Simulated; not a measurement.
# Pt4Bi8, r2SCAN with spin-orbit coupling: a self-consistent calculation at fixed positions

Program: an electronic-structure code (development build), plane waves with its own PAW datasets. The cell is strained, with displaced atoms. It was generated, and needn't be a real material.

## Input

Lengths are in Å, energies in eV and positions fractional. Keys for the starting density, mixing and convergence are left out.

```yaml
crystal:
  lattice:
    - [6.801806, -0.05437, -0.077362]
    - [-0.05437, 6.719576, 0.082048]
    - [-0.077362, 0.082048, 6.545682]
  atoms:
    - { symbol: Pt, position: [0.98494, 0.991206, 0.991662] }
    - { symbol: Pt, position: [0.504461, 0.015758, 0.498332] }
    - { symbol: Pt, position: [0.529853, 0.504641, 0.009429] }
    - { symbol: Pt, position: [0.005587, 0.516014, 0.521468] }
    - { symbol: Bi, position: [0.358644, 0.373269, 0.360496] }
    - { symbol: Bi, position: [0.130961, 0.619371, 0.891891] }
    - { symbol: Bi, position: [0.865146, 0.112875, 0.627118] }
    - { symbol: Bi, position: [0.618887, 0.870677, 0.121118] }
    - { symbol: Bi, position: [0.640781, 0.643239, 0.624796] }
    - { symbol: Bi, position: [0.870088, 0.367885, 0.127516] }
    - { symbol: Bi, position: [0.111646, 0.876913, 0.366297] }
    - { symbol: Bi, position: [0.364088, 0.13209, 0.87451] }
kpoints:
  mp_grid: { grid: [3, 3, 3], shift: [0.0, 0.0, 0.5] }
magnetization:
  noncollinear: true
  spin_orbit: true
scf:
  occupations: { method: fermi_dirac }
hamiltonian:
  pseudopotentials: { kind: paw_fr }
  xc: r2scan
basis:
  ecutwfc: 500
```

## Result

- Free energy: -149068.0679 eV per cell, -12422.3390 eV per atom (its zero depends on the PAW datasets)
- Energy extrapolated to zero smearing: -149068.0063 eV per cell
- Valence electrons: 192
- k-points at the start of the run: 14
- Spin: spinor wavefunctions, with every site's spin moment under 0.01 μB

Electrons near each atom are the smooth valence density's integral over a sphere (radii in Å: Pt 1.40, Bi 1.40). The spheres may overlap, only waves up to 11 Å⁻¹ are summed, and the values aren't ionic charges.

| Atom | Electrons |
|---|---|
| Pt 1 | 17.13 |
| Pt 2 | 17.07 |
| Pt 3 | 17.15 |
| Pt 4 | 17.06 |
| Bi 5 | 12.94 |
| Bi 6 | 12.98 |
| Bi 7 | 13.01 |
| Bi 8 | 13.00 |
| Bi 9 | 12.93 |
| Bi 10 | 12.99 |
| Bi 11 | 12.98 |
| Bi 12 | 12.93 |

Long-wave Fourier components of the smooth valence density, as the integral over the cell of the density times exp(-iG·r), in electrons:

| h k l | d, Å | Re | Im |
|---|---|---|---|
| 1 0 0 | 6.800 | 1.96 | 4.74 |
| 0 1 0 | 6.717 | 1.39 | 2.00 |
| 0 0 1 | 6.543 | 2.50 | -0.16 |
| 1 -1 0 | 4.817 | 2.24 | -1.44 |
| 1 0 -1 | 4.770 | 0.89 | -1.37 |
| 0 1 1 | 4.745 | -3.01 | 1.33 |
| 1 1 0 | 4.742 | -3.14 | 4.43 |
| 1 0 1 | 4.662 | -2.62 | 4.22 |
| 0 1 -1 | 4.631 | -1.39 | -0.81 |
| 1 -1 -1 | 3.943 | 25.0 | 1.24 |
| 1 1 1 | 3.842 | 26.7 | -8.34 |
| 1 1 -1 | 3.837 | 27.0 | -1.59 |
| 1 -1 1 | 3.818 | 23.8 | -1.01 |
| 2 0 0 | 3.400 | 42.5 | -3.70 |

This state isn't known to be the ground state.
